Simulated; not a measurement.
# Ge2Al2Nd, PBE: a self-consistent calculation at fixed positions

Program: an electronic-structure code (development build), plane waves with its own PAW datasets. The cell is strained, with displaced atoms. It was generated, and needn't be a real material.

## Input

Lengths are in Å, energies in eV and positions fractional. Keys for the starting density, mixing and convergence are left out.

```yaml
crystal:
  lattice:
    - [2.077809, 3.619564, -0.034566]
    - [-2.095788, 3.629945, -0.031945]
    - [-0.004196, -0.061455, 6.638665]
  atoms:
    - { symbol: Ge, position: [0.325263, 0.37867, 0.267103] }
    - { symbol: Ge, position: [0.708755, 0.625473, 0.716288] }
    - { symbol: Al, position: [0.378152, 0.318631, 0.635687] }
    - { symbol: Al, position: [0.666141, 0.658178, 0.358759] }
    - { symbol: Nd, position: [0.96115, 0.022354, 0.98095] }
kpoints:
  mp_grid: { grid: [5, 5, 3], shift: [0.0, 0.5, 0.5] }
magnetization:
  spin_polarized: true
scf:
  occupations: { method: methfessel_paxton, width: 0.0614 }
hamiltonian:
  pseudopotentials: { kind: paw }
  xc: pbe
basis:
  ecutwfc: 420
```

## Result

- Free energy: -16997.3465 eV per cell, -3399.4693 eV per atom (its zero depends on the PAW datasets)
- Energy extrapolated to zero smearing: -16997.3462 eV per cell
- Valence electrons: 48
- k-points at the start of the run: 38
- Spin: collinear
- Total spin moment of the cell: about 3.6 μB

Electrons near each atom are the smooth valence density's integral over a sphere (radii in Å: Ge 1.40, Al 1.40, Nd 1.40). The spheres may overlap, only waves up to 11 Å⁻¹ are summed, and the values aren't ionic charges. The spin moments are the program's own, from other spheres that don't overlap.

| Atom | Electrons | Spin moment, μB |
|---|---|---|
| Ge 1 | 13.37 | -0.01 |
| Ge 2 | 13.46 | -0.01 |
| Al 3 | 2.36 | 0.01 |
| Al 4 | 2.35 | 0.00 |
| Nd 5 | 11.64 | 3.28 |

Long-wave Fourier components of the smooth valence density, as its integral over the cell times exp(-iG·r), in electrons:

| h k l | d, Å | Re | Im |
|---|---|---|---|
| 0 0 1 | 6.638 | 4.76 | 1.13 |
| 0 1 0 | 3.625 | -8.28 | -1.02 |
| 1 1 0 | 3.624 | -1.15 | 1.93 |
| 1 0 0 | 3.609 | -0.97 | 2.96 |
| 0 0 2 | 3.319 | -12.5 | -0.26 |
| 1 1 -1 | 3.206 | -8.46 | 2.71 |
| 0 1 -1 | 3.192 | 22.6 | -2.92 |
| 1 0 -1 | 3.184 | 26.3 | -2.20 |
| 0 1 1 | 3.171 | -3.32 | -0.51 |
| 1 0 1 | 3.157 | -9.60 | 3.30 |
| 1 1 1 | 3.157 | 25.6 | 0.27 |
| 1 1 -2 | 2.470 | 15.9 | -3.22 |
| 0 1 -2 | 2.458 | 12.6 | -2.70 |
| 1 0 -2 | 2.456 | 5.86 | -0.23 |

This state isn't known to be the ground state. An open f shell has many self-consistent states, and a run often ends in a higher one.
